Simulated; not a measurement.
# O6CoRuNd2F, PBE: a self-consistent calculation at fixed positions

Program: an electronic-structure code (development build), plane waves with its own PAW datasets. The cell is a crystal's, with a point defect. It was generated, and needn't be a real material.

## Input

Lengths are in Å, energies in eV and positions fractional. Keys for the starting density, mixing and convergence are left out.

```yaml
crystal:
  lattice:
    - [0.098468, 5.924588, 0.003057]
    - [5.457202, 0.098468, -0.073272]
    - [2.8302, 3.009343, -4.129407]
  atoms:
    - { symbol: O, position: [0.223448, 0.285343, 0.006083] }
    - { symbol: O, position: [0.291083, 0.77148, 0.002295] }
    - { symbol: O, position: [0.769723, 0.712088, 0.996293] }
    - { symbol: O, position: [0.711015, 0.227259, 0.998058] }
    - { symbol: Co, position: [0.998436, 0.000837, 0.00048] }
    - { symbol: Ru, position: [0.495773, 0.497145, 0.003672] }
    - { symbol: Nd, position: [0.751451, 0.248016, 0.500179] }
    - { symbol: Nd, position: [0.250555, 0.745345, 0.50326] }
    - { symbol: O, position: [0.260506, 0.257047, 0.482626] }
    - { symbol: O, position: [0.74298, 0.739735, 0.515084] }
    - { symbol: F, position: [0.717821, 0.097691, 0.189213] }
kpoints:
  mp_grid: { grid: [4, 4, 5], shift: [0.0, 0.5, 0.5] }
magnetization:
  spin_polarized: false
scf:
  occupations: { method: fermi_dirac }
  lower_state_search: "off"
hamiltonian:
  pseudopotentials: { kind: paw }
  xc: pbe
basis:
  ecutwfc: 420
```

## Result

- Free energy: -29863.7933 eV per cell, -2714.8903 eV per atom (its zero depends on the PAW datasets)
- Energy extrapolated to zero smearing: -29863.0567 eV per cell
- Valence electrons: 104
- k-points at the start of the run: 40
- Spin: not polarised

Electrons near each atom are the smooth valence density's integral over a sphere (radii in Å: O 0.95, Co 1.39, Ru 1.40, Nd 1.40, F 0.96). The spheres may overlap, only waves up to 11 Å⁻¹ are summed, and the values aren't ionic charges.

| Atom | Electrons |
|---|---|
| O 1 | 5.63 |
| O 2 | 5.67 |
| O 3 | 5.63 |
| O 4 | 7.50 |
| Co 5 | 17.48 |
| Ru 6 | 16.10 |
| Nd 7 | 11.39 |
| Nd 8 | 11.39 |
| O 9 | 5.65 |
| O 10 | 5.67 |
| F 11 | 8.21 |

Long-wave Fourier components of the smooth valence density, as its integral over the cell times exp(-iG·r), in electrons:

| h k l | d, Å | Re | Im |
|---|---|---|---|
| 1 0 0 | 4.802 | -0.78 | 5.66 |
| 1 0 1 | 4.794 | 5.19 | 3.22 |
| 0 1 1 | 4.595 | -0.94 | -5.75 |
| 0 1 0 | 4.485 | 5.35 | -3.57 |
| 0 0 1 | 4.093 | 20.7 | -5.66 |
| 1 1 1 | 4.083 | 23.5 | -0.23 |
| 1 -1 0 | 3.944 | 14.0 | 4.72 |
| 2 0 1 | 2.961 | 24.0 | 3.52 |
| 1 1 2 | 2.918 | 26.4 | -5.15 |
| 1 -1 -1 | 2.869 | 20.1 | -1.32 |
| 1 1 0 | 2.864 | 26.4 | 4.93 |
| 1 -1 1 | 2.812 | 26.1 | 4.32 |
| 0 2 1 | 2.727 | 21.6 | -2.77 |
| 2 1 2 | 2.522 | 2.05 | 2.30 |

This state isn't known to be the ground state.
